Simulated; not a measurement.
# Dy2N2Sb, revPBE with spin-orbit coupling: a self-consistent calculation at fixed positions

Program: an electronic-structure code (development build), plane waves with its own PAW datasets. The cell is a known structure type with other elements put in, at an estimated volume. It was generated, and needn't be a real material.

## Input

Lengths are in Å, energies in eV and positions fractional. Keys for the starting density, mixing and convergence are left out.

```yaml
crystal:
  lattice:
    - [0.0, 3.975335, 0.0]
    - [3.975335, 0.0, 0.0]
    - [1.987667, 1.987667, -6.290629]
  atoms:
    - { symbol: Dy, position: [0.344, 0.344, 0.312], spin: 5, spin_axis: [0.28848, 0.28848, -0.91299] }
    - { symbol: Dy, position: [0.656, 0.656, 0.688], spin: -5, spin_axis: [0.28848, 0.28848, -0.91299] }
    - { symbol: "N", position: [0.75, 0.25, 0.5] }
    - { symbol: "N", position: [0.25, 0.75, 0.5] }
    - { symbol: Sb, position: [0.0, 0.0, 0.0] }
kpoints:
  mp_grid: { grid: [5, 5, 3], shift: [0.5, 0.5, 0.5] }
magnetization:
  noncollinear: true
  spin_orbit: true
scf:
  occupations: { method: fermi_dirac }
hamiltonian:
  pseudopotentials: { kind: paw_fr }
  xc: revpbe
basis:
  ecutwfc: 420
```

## Result

- Free energy: -28517.9340 eV per cell, -5703.5868 eV per atom (its zero depends on the PAW datasets)
- Energy extrapolated to zero smearing: -28517.7831 eV per cell
- Valence electrons: 65
- k-points at the start of the run: 40
- Spin: spinor wavefunctions
- Total spin moment of the cell: about (0.0, 0.0, 0.0) μB

Electrons near each atom are the smooth valence density's integral over a sphere (radii in Å: Dy 1.40, N 1.02, Sb 1.40). The spheres may overlap, only waves up to 11 Å⁻¹ are summed, and the values aren't ionic charges. The spin moments are the program's own, under a smooth weight round each atom that overlaps its neighbours', so an atom can show some of a neighbour's spin and they needn't add up to the total.

| Atom | Electrons | Spin moment (x, y, z), μB |
|---|---|---|
| Dy 1 | 17.90 | 0.04, 0.04, -4.66 |
| Dy 2 | 17.90 | -0.04, -0.04, 4.66 |
| N 3 | 4.75 | 0.00, 0.00, 0.00 |
| N 4 | 4.75 | 0.00, 0.00, 0.00 |
| Sb 5 | 13.02 | 0.00, 0.00, 0.00 |

Long-wave Fourier components of the smooth valence density, as its integral over the cell times exp(-iG·r), in electrons:

| h k l | d, Å | Re | Im |
|---|---|---|---|
| 0 0 1 | 6.291 | -9.72 | 0.00 |
| 0 1 0 | 3.791 | -5.58 | 0.00 |
| 1 0 0 | 3.791 | -5.58 | 0.00 |
| 0 1 1 | 3.791 | -5.58 | 0.00 |
| 1 0 1 | 3.791 | -5.58 | 0.00 |
| 0 0 2 | 3.145 | -2.05 | 0.00 |
| 0 1 -1 | 2.885 | 32.4 | 0.00 |
| 1 0 -1 | 2.885 | 32.4 | 0.00 |
| 0 1 2 | 2.885 | 32.4 | 0.00 |
| 1 0 2 | 2.885 | 32.4 | 0.00 |
| 1 -1 0 | 2.811 | 25.6 | 0.00 |
| 1 1 1 | 2.811 | 25.6 | 0.00 |
| 1 1 0 | 2.566 | 5.16 | 0.00 |
| 1 -1 1 | 2.566 | 5.16 | 0.00 |

This state isn't known to be the ground state. An open f shell has many self-consistent states, and a run often ends in a higher one.
